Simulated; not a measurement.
# Tl3Yb, r2SCAN: a self-consistent calculation at fixed positions

Program: an electronic-structure code (development build), plane waves with its own PAW datasets. The cell is a known structure type with other elements put in, at an estimated volume. It was generated, and needn't be a real material.

## Input

Lengths are in Å, energies in eV and positions fractional. Keys for the starting density, mixing and convergence are left out.

```yaml
crystal:
  lattice:
    - [4.686921, 0.0, 0.0]
    - [0.0, 4.686921, 0.0]
    - [0.0, 0.0, 4.686921]
  atoms:
    - { symbol: Tl, position: [0.0, 0.5, 0.5] }
    - { symbol: Tl, position: [0.5, 0.0, 0.5] }
    - { symbol: Tl, position: [0.5, 0.5, 0.0] }
    - { symbol: Yb, position: [0.0, 0.0, 0.0] }
kpoints:
  mp_grid: { grid: [4, 4, 4], shift: [0.0, 0.0, 0.0] }
magnetization:
  spin_polarized: false
scf:
  occupations: { method: fermi_dirac }
  lower_state_search: "off"
hamiltonian:
  pseudopotentials: { kind: paw }
  xc: r2scan
basis:
  ecutwfc: 500
```

## Result

- Free energy: -48182.8344 eV per cell, -12045.7086 eV per atom (its zero depends on the PAW datasets)
- Energy extrapolated to zero smearing: -48182.7602 eV per cell
- Valence electrons: 63
- k-points at the start of the run: 10
- Spin: not polarised

Electrons near each atom are the smooth valence density's integral over a sphere (radii in Å: Tl 1.40, Yb 1.40). The spheres may overlap, only waves up to 11 Å⁻¹ are summed, and the values aren't ionic charges.

| Atom | Electrons |
|---|---|
| Tl 1 | 11.36 |
| Tl 2 | 11.36 |
| Tl 3 | 11.36 |
| Yb 4 | 22.01 |

Long-wave Fourier components of the smooth valence density, as its integral over the cell times exp(-iG·r), in electrons:

| h k l | d, Å | Re | Im |
|---|---|---|---|
| 0 0 1 | 4.687 | 10.2 | 0.00 |
| 0 1 0 | 4.687 | 10.2 | 0.00 |
| 1 0 0 | 4.687 | 10.2 | 0.00 |
| 0 1 1 | 3.314 | 9.62 | 0.00 |
| 0 1 -1 | 3.314 | 9.62 | 0.00 |
| 1 0 1 | 3.314 | 9.62 | 0.00 |
| 1 0 -1 | 3.314 | 9.62 | 0.00 |
| 1 1 0 | 3.314 | 9.62 | 0.00 |
| 1 -1 0 | 3.314 | 9.62 | 0.00 |
| 1 1 1 | 2.706 | 33.8 | 0.00 |
| 1 1 -1 | 2.706 | 33.8 | 0.00 |
| 1 -1 1 | 2.706 | 33.8 | 0.00 |
| 1 -1 -1 | 2.706 | 33.8 | 0.00 |
| 0 0 2 | 2.344 | 28.8 | 0.00 |

This state isn't known to be the ground state.
